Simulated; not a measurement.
# Mn2I4, PBE: a self-consistent calculation at fixed positions

Program: an electronic-structure code (development build), plane waves with its own PAW datasets. The cell is a crystal's, with a point defect. It was generated, and needn't be a real material.

## Input

Lengths are in Å, energies in eV and positions fractional. Keys for the starting density, mixing and convergence are left out.

```yaml
crystal:
  lattice:
    - [6.239072, 3.755729, -0.061617]
    - [-2.03406, 3.676695, 0.020156]
    - [4.069537, 0.038973, 6.69829]
  atoms:
    - { symbol: Mn, position: [0.994978, 0.000519, 0.008262] }
    - { symbol: I, position: [0.49964, 0.509444, 0.00455] }
    - { symbol: Mn, position: [0.047457, 0.616162, 0.247189] }
    - { symbol: I, position: [0.534496, 0.113323, 0.254672] }
    - { symbol: I, position: [0.463609, 0.860577, 0.7511] }
    - { symbol: I, position: [0.960471, 0.374731, 0.747721] }
kpoints:
  mp_grid: { grid: [3, 5, 3], shift: [0.0, 0.0, 0.5] }
magnetization:
  spin_polarized: false
scf:
  occupations: { method: fermi_dirac }
  lower_state_search: "off"
hamiltonian:
  pseudopotentials: { kind: paw }
  xc: pbe
basis:
  ecutwfc: 420
```

## Result

- Free energy: -37840.1922 eV per cell, -6306.6987 eV per atom (its zero depends on the PAW datasets)
- Energy extrapolated to zero smearing: -37839.9474 eV per cell
- Valence electrons: 98
- k-points at the start of the run: 23
- Spin: not polarised

Electrons near each atom are the smooth valence density's integral over a sphere (radii in Å: Mn 1.40, I 1.40). The spheres may overlap, only waves up to 11 Å⁻¹ are summed, and the values aren't ionic charges.

| Atom | Electrons |
|---|---|
| Mn 1 | 13.87 |
| I 2 | 15.09 |
| Mn 3 | 13.79 |
| I 4 | 15.05 |
| I 5 | 15.05 |
| I 6 | 15.07 |

Long-wave Fourier components of the smooth valence density, as its integral over the cell times exp(-iG·r), in electrons:

| h k l | d, Å | Re | Im |
|---|---|---|---|
| 0 0 1 | 6.738 | 28.5 | 0.21 |
| 1 0 0 | 6.450 | -2.74 | -0.17 |
| 1 0 1 | 6.357 | -1.80 | 1.30 |
| 0 1 0 | 4.020 | -0.74 | 1.15 |
| 0 1 -1 | 3.997 | 0.21 | 2.95 |
| 1 0 -1 | 3.853 | 1.28 | -0.15 |
| 1 0 2 | 3.793 | 0.02 | -1.42 |
| 1 1 0 | 3.696 | -1.04 | -1.74 |
| 2 0 1 | 3.638 | 0.79 | 0.48 |
| 1 -1 1 | 3.580 | -0.10 | 1.50 |
| 0 0 2 | 3.369 | -22.3 | -2.06 |
| 1 1 1 | 3.241 | 58.1 | 0.51 |
| 1 1 -1 | 3.240 | -15.2 | -0.98 |
| 2 0 0 | 3.225 | 59.0 | -0.05 |

This state isn't known to be the ground state.
